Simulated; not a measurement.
# Mg2Ti2O6, a composed functional: a self-consistent calculation at fixed positions

Program: an electronic-structure code (development build), plane waves with its own PAW datasets. The cell is strained, with displaced atoms. It was generated, and needn't be a real material.

## Input

Lengths are in Å, energies in eV and positions fractional. Keys for the starting density, mixing and convergence are left out.

```yaml
crystal:
  lattice:
    - [2.361368, 4.490699, -0.034619]
    - [-2.613331, 4.63617, 0.001489]
    - [-2.562437, 1.576346, 4.806743]
  atoms:
    - { symbol: Mg, position: [0.35539, 0.256382, 0.10135] }
    - { symbol: Mg, position: [0.637058, 0.761006, 0.906659] }
    - { symbol: Ti, position: [0.173392, 0.69725, 0.440626] }
    - { symbol: Ti, position: [0.836751, 0.335923, 0.518393] }
    - { symbol: O, position: [0.563047, 0.239952, 0.743159] }
    - { symbol: O, position: [0.211826, 0.840401, 0.687503] }
    - { symbol: O, position: [0.970402, 0.442135, 0.792696] }
    - { symbol: O, position: [0.448847, 0.730066, 0.276027] }
    - { symbol: O, position: [0.778069, 0.182819, 0.270458] }
    - { symbol: O, position: [0.066684, 0.513895, 0.257072] }
kpoints:
  mp_grid: { grid: [5, 5, 4], shift: [0.0, 0.5, 0.5] }
magnetization:
  spin_polarized: false
scf:
  occupations: { method: fermi_dirac }
  lower_state_search: "off"
hamiltonian:
  pseudopotentials: { kind: paw }
  xc: { exchange: r2scan, correlation: pbe }
basis:
  ecutwfc: 500
```

## Result

- Free energy: -12287.3023 eV per cell, -1228.7302 eV per atom (its zero depends on the PAW datasets)
- Energy extrapolated to zero smearing: -12287.3023 eV per cell
- Valence electrons: 80
- k-points at the start of the run: 50
- Spin: not polarised

Electrons near each atom are the smooth valence density's integral over a sphere (radii in Å: Mg 1.40, Ti 1.40, O 0.95). The spheres may overlap, only waves up to 11 Å⁻¹ are summed, and the values aren't ionic charges.

| Atom | Electrons |
|---|---|
| Mg 1 | 9.39 |
| Mg 2 | 9.24 |
| Ti 3 | 12.35 |
| Ti 4 | 11.98 |
| O 5 | 5.80 |
| O 6 | 5.78 |
| O 7 | 5.73 |
| O 8 | 5.99 |
| O 9 | 5.78 |
| O 10 | 5.82 |

Long-wave Fourier components of the smooth valence density, as the integral over the cell of the density times exp(-iG·r), in electrons:

| h k l | d, Å | Re | Im |
|---|---|---|---|
| 0 0 1 | 4.794 | -7.02 | -3.00 |
| 1 1 0 | 4.355 | 2.79 | -1.34 |
| 0 1 1 | 4.280 | 3.49 | 0.68 |
| 1 0 0 | 4.068 | 0.93 | -1.21 |
| 1 1 1 | 3.836 | -16.0 | -0.26 |
| 0 1 0 | 3.781 | -12.2 | -1.17 |
| 1 0 -1 | 3.692 | -6.83 | 1.99 |
| 1 1 -1 | 2.834 | -25.8 | 3.58 |
| 0 1 2 | 2.814 | -16.1 | -1.76 |
| 1 0 1 | 2.727 | -18.2 | 1.05 |
| 1 2 1 | 2.660 | 15.9 | -2.79 |
| 2 1 0 | 2.529 | 13.4 | -1.72 |
| 1 -1 -1 | 2.484 | 12.8 | 1.38 |
| 1 1 2 | 2.424 | 4.08 | -3.79 |

This state isn't known to be the ground state.
